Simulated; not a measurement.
# Ge2RbZn2, r2SCAN: a self-consistent calculation at fixed positions

Program: an electronic-structure code (development build), plane waves with its own PAW datasets. The cell is a known structure type with other elements put in, then strained and with its atoms displaced. It was generated, and needn't be a real material.

## Input

Lengths are in Å, energies in eV and positions fractional. Keys for the starting density, mixing and convergence are left out.

```yaml
crystal:
  lattice:
    - [4.193373, -0.063568, 0.009805]
    - [-2.151738, 3.706541, -0.019852]
    - [0.016515, -0.029074, 7.148415]
  atoms:
    - { symbol: Ge, position: [0.373391, 0.739722, 0.273374] }
    - { symbol: Ge, position: [0.6447, 0.313445, 0.764063] }
    - { symbol: Rb, position: [0.030367, 0.059537, 0.01378] }
    - { symbol: Zn, position: [0.363412, 0.665786, 0.589321] }
    - { symbol: Zn, position: [0.734598, 0.428412, 0.388224] }
kpoints:
  mp_grid: { grid: [5, 5, 3], shift: [0.0, 0.0, 0.5] }
magnetization:
  spin_polarized: false
scf:
  occupations: { method: fermi_dirac, width: 0.0533 }
  lower_state_search: "off"
hamiltonian:
  pseudopotentials: { kind: paw }
  xc: r2scan
basis:
  ecutwfc: 500
```

## Result

- Free energy: -18533.0517 eV per cell, -3706.6103 eV per atom (its zero depends on the PAW datasets)
- Energy extrapolated to zero smearing: -18533.0359 eV per cell
- Valence electrons: 61
- k-points at the start of the run: 38
- Spin: not polarised

Electrons near each atom are the smooth valence density's integral over a sphere (radii in Å: Ge 1.40, Rb 1.40, Zn 1.40). The spheres may overlap, only waves up to 11 Å⁻¹ are summed, and the values aren't ionic charges.

| Atom | Electrons |
|---|---|
| Ge 1 | 13.09 |
| Ge 2 | 12.80 |
| Rb 3 | 7.63 |
| Zn 4 | 11.38 |
| Zn 5 | 11.36 |

Long-wave Fourier components of the smooth valence density, as its integral over the cell times exp(-iG·r), in electrons:

| h k l | d, Å | Re | Im |
|---|---|---|---|
| 0 0 1 | 7.148 | -11.1 | -1.86 |
| 1 -1 0 | 3.689 | -13.6 | -0.30 |
| 0 1 0 | 3.673 | -13.1 | 2.98 |
| 1 0 0 | 3.595 | -15.9 | 2.01 |
| 0 0 2 | 3.574 | -10.0 | 4.84 |
| 1 -1 1 | 3.289 | 16.4 | 0.05 |
| 0 1 -1 | 3.278 | 1.22 | -6.66 |
| 1 -1 -1 | 3.268 | 3.21 | -3.67 |
| 0 1 1 | 3.257 | 26.4 | -8.35 |
| 1 0 -1 | 3.212 | 16.3 | 1.95 |
| 1 0 1 | 3.211 | 4.44 | -2.18 |
| 1 -1 2 | 2.577 | 24.7 | 0.39 |
| 0 1 -2 | 2.572 | -3.83 | 5.34 |
| 1 -1 -2 | 2.557 | -1.67 | 7.19 |

This state isn't known to be the ground state.
